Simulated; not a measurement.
# O6MgTi, BLYP: a self-consistent calculation at fixed positions

Program: an electronic-structure code (development build), plane waves with its own PAW datasets. The cell is a known structure type with other elements put in, at an estimated volume. It was generated, and needn't be a real material.

## Input

Lengths are in Å, energies in eV and positions fractional. Keys for the starting density, mixing and convergence are left out.

```yaml
crystal:
  lattice:
    - [2.32397601, 4.02523825, 0.0]
    - [-2.32397601, 4.02523825, 0.0]
    - [0.0, -2.68349217, 4.19373147]
  atoms:
    - { symbol: O, position: [0.244, 0.624, 0.775] }
    - { symbol: O, position: [0.907, 0.244, 0.775] }
    - { symbol: O, position: [0.624, 0.907, 0.775] }
    - { symbol: O, position: [0.756, 0.376, 0.225] }
    - { symbol: O, position: [0.093, 0.756, 0.225] }
    - { symbol: O, position: [0.376, 0.093, 0.225] }
    - { symbol: Mg, position: [0.5, 0.5, 0.5] }
    - { symbol: Ti, position: [0.0, 0.0, 0.0] }
kpoints:
  mp_grid: { grid: [5, 5, 4], shift: [0.0, 0.0, 0.0] }
magnetization:
  spin_polarized: false
scf:
  occupations: { method: methfessel_paxton, width: 0.0767 }
  lower_state_search: "off"
hamiltonian:
  pseudopotentials: { kind: paw }
  xc: blyp
basis:
  ecutwfc: 420
```

## Result

- Free energy: -7836.1054 eV per cell, -979.5132 eV per atom (its zero depends on the PAW datasets)
- Energy extrapolated to zero smearing: -7836.1047 eV per cell
- Valence electrons: 58
- k-points at the start of the run: 51
- Spin: not polarised

Electrons near each atom are the smooth valence density's integral over a sphere (radii in Å: O 0.95, Mg 1.40, Ti 1.40). The spheres may overlap, only waves up to 11 Å⁻¹ are summed, and the values aren't ionic charges.

| Atom | Electrons |
|---|---|
| O 1 | 5.57 |
| O 2 | 5.57 |
| O 3 | 5.57 |
| O 4 | 5.57 |
| O 5 | 5.57 |
| O 6 | 5.57 |
| Mg 7 | 10.67 |
| Ti 8 | 15.24 |

Long-wave Fourier components of the smooth valence density, as its integral over the cell times exp(-iG·r), in electrons:

| h k l | d, Å | Re | Im |
|---|---|---|---|
| 0 0 1 | 4.194 | 5.65 | 0.00 |
| 0 1 0 | 3.834 | 2.28 | 0.00 |
| 1 0 0 | 3.834 | 2.28 | 0.00 |
| 1 1 -1 | 3.834 | 2.28 | 0.00 |
| 1 1 0 | 3.390 | 18.0 | 0.00 |
| 0 1 -1 | 3.390 | 18.0 | 0.00 |
| 1 0 -1 | 3.390 | 18.0 | 0.00 |
| 0 1 1 | 2.478 | 11.0 | 0.00 |
| 1 0 1 | 2.478 | 11.0 | 0.00 |
| 1 1 -2 | 2.478 | 11.0 | 0.00 |
| 1 2 -1 | 2.324 | 1.80 | 0.00 |
| 1 -1 0 | 2.324 | 1.80 | 0.00 |
| 2 1 -1 | 2.324 | 1.80 | 0.00 |
| 0 1 -2 | 2.134 | -1.17 | 0.00 |

This state isn't known to be the ground state.
